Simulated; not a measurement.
# Cl6AgSn, a composed functional: a self-consistent calculation at fixed positions

Program: an electronic-structure code (development build), plane waves with its own PAW datasets. The cell is a known structure type with other elements put in, at an estimated volume. It was generated, and needn't be a real material.

## Input

Lengths are in Å, energies in eV and positions fractional. Keys for the starting density, mixing and convergence are left out.

```yaml
crystal:
  lattice:
    - [6.319837, 0.0, 0.0]
    - [-3.071326, 5.591331, 0.0]
    - [0.083564, -3.334491, 5.971128]
  atoms:
    - { symbol: Cl, position: [0.2508, 0.8537, 0.7367] }
    - { symbol: Cl, position: [0.7492, 0.1463, 0.2633] }
    - { symbol: Cl, position: [0.5758, 0.4399, 0.7232] }
    - { symbol: Cl, position: [0.4242, 0.5601, 0.2768] }
    - { symbol: Cl, position: [0.8644, 0.1243, 0.7376] }
    - { symbol: Cl, position: [0.1356, 0.8757, 0.2624] }
    - { symbol: Ag, position: [0.0, 0.0, 0.0] }
    - { symbol: Sn, position: [0.5, 0.0, 0.5] }
kpoints:
  mp_grid: { grid: [4, 4, 3], shift: [0.0, 0.0, 0.5] }
magnetization:
  spin_polarized: false
scf:
  occupations: { method: fermi_dirac }
  lower_state_search: "off"
hamiltonian:
  pseudopotentials: { kind: paw }
  xc:
    exchange: { pbe: { weight: 1.0, kappa: 0.956, mu: 0.1838 } }
    correlation: pbesol
basis:
  ecutwfc: 420
```

## Result

- Free energy: -20036.2773 eV per cell, -2504.5347 eV per atom (its zero depends on the PAW datasets)
- Energy extrapolated to zero smearing: -20036.1924 eV per cell
- Valence electrons: 75
- k-points at the start of the run: 26
- Spin: not polarised

Electrons near each atom are the smooth valence density's integral over a sphere (radii in Å: Cl 1.28, Ag 1.40, Sn 1.40). The spheres may overlap, only waves up to 11 Å⁻¹ are summed, and the values aren't ionic charges.

| Atom | Electrons |
|---|---|
| Cl 1 | 6.21 |
| Cl 2 | 6.21 |
| Cl 3 | 6.22 |
| Cl 4 | 6.22 |
| Cl 5 | 6.22 |
| Cl 6 | 6.22 |
| Ag 7 | 17.84 |
| Sn 8 | 12.47 |

Long-wave Fourier components of the smooth valence density, as its integral over the cell times exp(-iG·r), in electrons:

| h k l | d, Å | Re | Im |
|---|---|---|---|
| 0 0 1 | 5.971 | 1.22 | 0.00 |
| 1 0 0 | 5.365 | 2.44 | 0.00 |
| 1 -1 0 | 5.245 | 2.85 | 0.00 |
| 0 1 -1 | 5.230 | 2.59 | 0.00 |
| 0 1 0 | 4.882 | 30.7 | 0.00 |
| 1 -1 1 | 4.639 | 29.3 | 0.00 |
| 1 0 -1 | 4.599 | 29.2 | 0.00 |
| 1 0 1 | 3.574 | 22.1 | 0.00 |
| 1 -1 -1 | 3.485 | 19.3 | 0.00 |
| 0 1 -2 | 3.386 | 19.6 | 0.00 |
| 1 1 -1 | 3.225 | 14.5 | 0.00 |
| 1 -2 1 | 3.185 | 8.93 | 0.00 |
| 2 -1 0 | 3.159 | 9.32 | 0.00 |
| 0 1 1 | 3.109 | 7.10 | 0.00 |

This state isn't known to be the ground state.
